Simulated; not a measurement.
# Al8InMn4, PBE: a self-consistent calculation at fixed positions

Program: an electronic-structure code (development build), plane waves with its own PAW datasets. The cell is a known structure type with other elements put in, then strained and with its atoms displaced. It was generated, and needn't be a real material.

## Input

Lengths are in Å, energies in eV and positions fractional. Keys for the starting density, mixing and convergence are left out.

```yaml
crystal:
  lattice:
    - [-0.010148, -0.04065, 4.997827]
    - [4.339039, -4.40166, 2.525495]
    - [4.345513, 4.397986, -2.543181]
  atoms:
    - { symbol: Al, position: [0.535644, 0.727015, 0.755243] }
    - { symbol: Al, position: [0.303669, 0.173261, 0.825219] }
    - { symbol: Al, position: [0.498318, 0.187878, 0.19265] }
    - { symbol: Al, position: [0.671391, 0.807587, 0.185044] }
    - { symbol: Al, position: [0.022214, 0.339684, 0.374238] }
    - { symbol: Al, position: [0.364027, 0.644698, 0.363613] }
    - { symbol: Al, position: [0.045762, 0.619165, 0.66332] }
    - { symbol: Al, position: [0.696819, 0.339357, 0.65974] }
    - { symbol: In, position: [0.999425, 0.005729, 0.971595] }
    - { symbol: Mn, position: [0.543728, 0.987443, 0.500616] }
    - { symbol: Mn, position: [0.538767, 0.45668, 0.048834] }
    - { symbol: Mn, position: [0.998007, 0.009947, 0.493997] }
    - { symbol: Mn, position: [0.062882, 0.495107, 0.004567] }
kpoints:
  mp_grid: { grid: [4, 3, 3], shift: [0.5, 0.0, 0.5] }
magnetization:
  spin_polarized: false
scf:
  occupations: { method: fermi_dirac }
  lower_state_search: "off"
hamiltonian:
  pseudopotentials: { kind: paw }
  xc: pbe
basis:
  ecutwfc: 420
```

## Result

- Free energy: -25491.5013 eV per cell, -1960.8847 eV per atom (its zero depends on the PAW datasets)
- Energy extrapolated to zero smearing: -25491.3272 eV per cell
- Valence electrons: 97
- k-points at the start of the run: 18
- Spin: not polarised

Electrons near each atom are the smooth valence density's integral over a sphere (radii in Å: Al 1.40, In 1.40, Mn 1.40). The spheres may overlap, only waves up to 11 Å⁻¹ are summed, and the values aren't ionic charges.

| Atom | Electrons |
|---|---|
| Al 1 | 2.49 |
| Al 2 | 2.60 |
| Al 3 | 2.86 |
| Al 4 | 2.40 |
| Al 5 | 2.30 |
| Al 6 | 2.33 |
| Al 7 | 2.31 |
| Al 8 | 2.38 |
| In 9 | 11.47 |
| Mn 10 | 14.81 |
| Mn 11 | 14.98 |
| Mn 12 | 14.86 |
| Mn 13 | 15.02 |

Long-wave Fourier components of the smooth valence density, as its integral over the cell times exp(-iG·r), in electrons:

| h k l | d, Å | Re | Im |
|---|---|---|---|
| 0 1 0 | 6.170 | 8.75 | -4.53 |
| 0 0 1 | 6.164 | 7.89 | -2.47 |
| 0 1 -1 | 4.379 | -35.5 | -8.75 |
| 1 1 -1 | 4.371 | 6.18 | 4.99 |
| 0 1 1 | 4.342 | -37.7 | -0.03 |
| 1 0 -1 | 4.339 | 6.17 | -10.5 |
| 1 1 0 | 4.324 | 8.40 | 5.52 |
| 1 0 0 | 4.310 | 7.00 | 1.64 |
| 1 1 -2 | 3.103 | 5.19 | 7.56 |
| 1 2 -1 | 3.099 | 8.61 | -10.8 |
| 1 0 -2 | 3.085 | 7.25 | -8.61 |
| 0 2 0 | 3.085 | 46.1 | 5.10 |
| 0 0 2 | 3.082 | 45.4 | -3.55 |
| 1 2 0 | 3.076 | 7.08 | -6.67 |

This state isn't known to be the ground state.
